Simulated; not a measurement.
# Cs2InAgBr6, a composed functional: a self-consistent calculation at fixed positions

Program: an electronic-structure code (development build), plane waves with its own PAW datasets. The cell is a known structure type with other elements put in, at an estimated volume. It was generated, and needn't be a real material.

## Input

Lengths are in Å, energies in eV and positions fractional. Keys for the starting density, mixing and convergence are left out.

```yaml
crystal:
  lattice:
    - [0.0, 5.356744, 5.356744]
    - [5.356744, 0.0, 5.356744]
    - [5.356744, 5.356744, 0.0]
  atoms:
    - { symbol: Cs, position: [0.25, 0.25, 0.25] }
    - { symbol: Cs, position: [0.75, 0.75, 0.75] }
    - { symbol: In, position: [0.0, 0.0, 0.0] }
    - { symbol: Ag, position: [0.5, 0.5, 0.5] }
    - { symbol: Br, position: [0.76021, 0.23979, 0.23979] }
    - { symbol: Br, position: [0.23979, 0.76021, 0.23979] }
    - { symbol: Br, position: [0.23979, 0.76021, 0.76021] }
    - { symbol: Br, position: [0.76021, 0.23979, 0.76021] }
    - { symbol: Br, position: [0.23979, 0.23979, 0.76021] }
    - { symbol: Br, position: [0.76021, 0.76021, 0.23979] }
kpoints:
  mp_grid: { grid: [3, 3, 3], shift: [0.0, 0.0, 0.0] }
magnetization:
  spin_polarized: false
scf:
  occupations: { method: gaussian, width: 0.0833 }
  lower_state_search: "off"
hamiltonian:
  pseudopotentials: { kind: paw }
  xc:
    exchange: { pbe: { weight: 1.0, kappa: 0.738, mu: 0.2639 } }
    correlation: pbe
basis:
  ecutwfc: 420
```

## Result

- Free energy: -41515.4481 eV per cell, -4151.5448 eV per atom (its zero depends on the PAW datasets)
- Energy extrapolated to zero smearing: -41515.4481 eV per cell
- Valence electrons: 92
- k-points at the start of the run: 4
- Spin: not polarised

Electrons near each atom are the smooth valence density's integral over a sphere (radii in Å: Cs 1.40, In 1.40, Ag 1.40, Br 1.40). The spheres may overlap, only waves up to 11 Å⁻¹ are summed, and the values aren't ionic charges.

| Atom | Electrons |
|---|---|
| Cs 1 | 6.68 |
| Cs 2 | 6.68 |
| In 3 | 11.58 |
| Ag 4 | 17.92 |
| Br 5 | 6.16 |
| Br 6 | 6.16 |
| Br 7 | 6.16 |
| Br 8 | 6.16 |
| Br 9 | 6.16 |
| Br 10 | 6.16 |

Long-wave Fourier components of the smooth valence density, as its integral over the cell times exp(-iG·r), in electrons:

| h k l | d, Å | Re | Im |
|---|---|---|---|
| 0 0 1 | 6.185 | -3.78 | 0.00 |
| 0 1 0 | 6.185 | -3.78 | 0.00 |
| 1 0 0 | 6.185 | -3.78 | 0.00 |
| 1 1 1 | 6.185 | -3.78 | 0.00 |
| 0 1 1 | 5.357 | 25.5 | 0.00 |
| 1 0 1 | 5.357 | 25.5 | 0.00 |
| 1 1 0 | 5.357 | 25.5 | 0.00 |
| 0 1 -1 | 3.788 | 24.0 | 0.00 |
| 1 0 -1 | 3.788 | 24.0 | 0.00 |
| 1 1 2 | 3.788 | 24.0 | 0.00 |
| 1 2 1 | 3.788 | 24.0 | 0.00 |
| 1 -1 0 | 3.788 | 24.0 | 0.00 |
| 2 1 1 | 3.788 | 24.0 | 0.00 |
| 0 1 2 | 3.230 | -5.77 | 0.00 |

This state isn't known to be the ground state.
